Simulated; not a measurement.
# Sr4In11GeMg4, a composed functional: a self-consistent calculation at fixed positions

Program: an electronic-structure code (development build), plane waves with its own PAW datasets. The cell is a crystal's, with a point defect. It was generated, and needn't be a real material.

## Input

Lengths are in Å, energies in eV and positions fractional. Keys for the starting density, mixing and convergence are left out.

```yaml
crystal:
  lattice:
    - [0.025278, 9.319945, -0.019681]
    - [9.252436, 0.025278, -0.008582]
    - [2.325206, 2.349556, -6.295838]
  atoms:
    - { symbol: Sr, position: [0.006516, 0.012771, 0.992308] }
    - { symbol: Sr, position: [0.002, 0.501157, 0.00365] }
    - { symbol: Sr, position: [0.50145, 0.003564, 0.997328] }
    - { symbol: Sr, position: [0.501772, 0.508198, 0.006026] }
    - { symbol: In, position: [0.298585, 0.307169, 0.772027] }
    - { symbol: In, position: [0.300023, 0.815199, 0.779157] }
    - { symbol: In, position: [0.810593, 0.308122, 0.776073] }
    - { symbol: In, position: [0.806383, 0.802746, 0.79855] }
    - { symbol: Ge, position: [0.20464, 0.202609, 0.213159] }
    - { symbol: In, position: [0.195243, 0.696028, 0.222647] }
    - { symbol: In, position: [0.701758, 0.196549, 0.210384] }
    - { symbol: In, position: [0.694221, 0.698282, 0.217266] }
    - { symbol: In, position: [0.366771, 0.124888, 0.499512] }
    - { symbol: In, position: [0.373017, 0.620151, 0.497636] }
    - { symbol: In, position: [0.872133, 0.129835, 0.511462] }
    - { symbol: In, position: [0.873081, 0.627187, 0.496119] }
    - { symbol: Mg, position: [0.127337, 0.387271, 0.498496] }
    - { symbol: Mg, position: [0.122596, 0.872587, 0.483004] }
    - { symbol: Mg, position: [0.630162, 0.37199, 0.49406] }
    - { symbol: Mg, position: [0.621414, 0.880715, 0.507801] }
kpoints:
  mp_grid: { grid: [2, 2, 3], shift: [0.5, 0.5, 0.0] }
magnetization:
  spin_polarized: false
scf:
  occupations: { method: fermi_dirac }
  lower_state_search: "off"
hamiltonian:
  pseudopotentials: { kind: paw }
  xc: { exchange: r2scan, correlation: pbe }
basis:
  ecutwfc: 500
```

## Result

- Free energy: -87960.9198 eV per cell, -4398.0460 eV per atom (its zero depends on the PAW datasets)
- Energy extrapolated to zero smearing: -87960.8175 eV per cell
- Valence electrons: 237
- k-points at the start of the run: 6
- Spin: not polarised

Electrons near each atom are the smooth valence density's integral over a sphere (radii in Å: Sr 1.40, In 1.40, Ge 1.40, Mg 1.40). The spheres may overlap, only waves up to 11 Å⁻¹ are summed, and the values aren't ionic charges.

| Atom | Electrons |
|---|---|
| Sr 1 | 7.99 |
| Sr 2 | 7.98 |
| Sr 3 | 7.98 |
| Sr 4 | 7.97 |
| In 5 | 11.56 |
| In 6 | 11.57 |
| In 7 | 11.61 |
| In 8 | 11.59 |
| Ge 9 | 12.84 |
| In 10 | 11.62 |
| In 11 | 11.57 |
| In 12 | 11.61 |
| In 13 | 11.45 |
| In 14 | 11.48 |
| In 15 | 11.44 |
| In 16 | 11.47 |
| Mg 17 | 8.90 |
| Mg 18 | 8.86 |
| Mg 19 | 8.88 |
| Mg 20 | 8.85 |

Long-wave Fourier components of the smooth valence density, as its integral over the cell times exp(-iG·r), in electrons:

| h k l | d, Å | Re | Im |
|---|---|---|---|
| 1 0 0 | 8.727 | 1.76 | -2.24 |
| 0 1 0 | 8.678 | -0.46 | -1.86 |
| 1 -1 0 | 6.548 | 0.35 | 0.46 |
| 0 0 1 | 6.289 | -30.1 | -1.87 |
| 1 0 1 | 6.247 | -1.75 | 2.53 |
| 0 1 1 | 6.219 | 2.07 | 2.09 |
| 1 1 1 | 5.843 | -0.43 | -1.19 |
| 1 1 0 | 5.823 | -2.49 | -1.41 |
| 1 -1 1 | 4.540 | 0.90 | -1.34 |
| 1 -1 -1 | 4.532 | 3.95 | 2.19 |
| 1 0 -1 | 4.419 | 2.61 | 0.63 |
| 0 1 -1 | 4.416 | 1.76 | -1.25 |
| 2 0 1 | 4.376 | -34.3 | -5.43 |
| 2 0 0 | 4.364 | -39.7 | 5.53 |

This state isn't known to be the ground state.
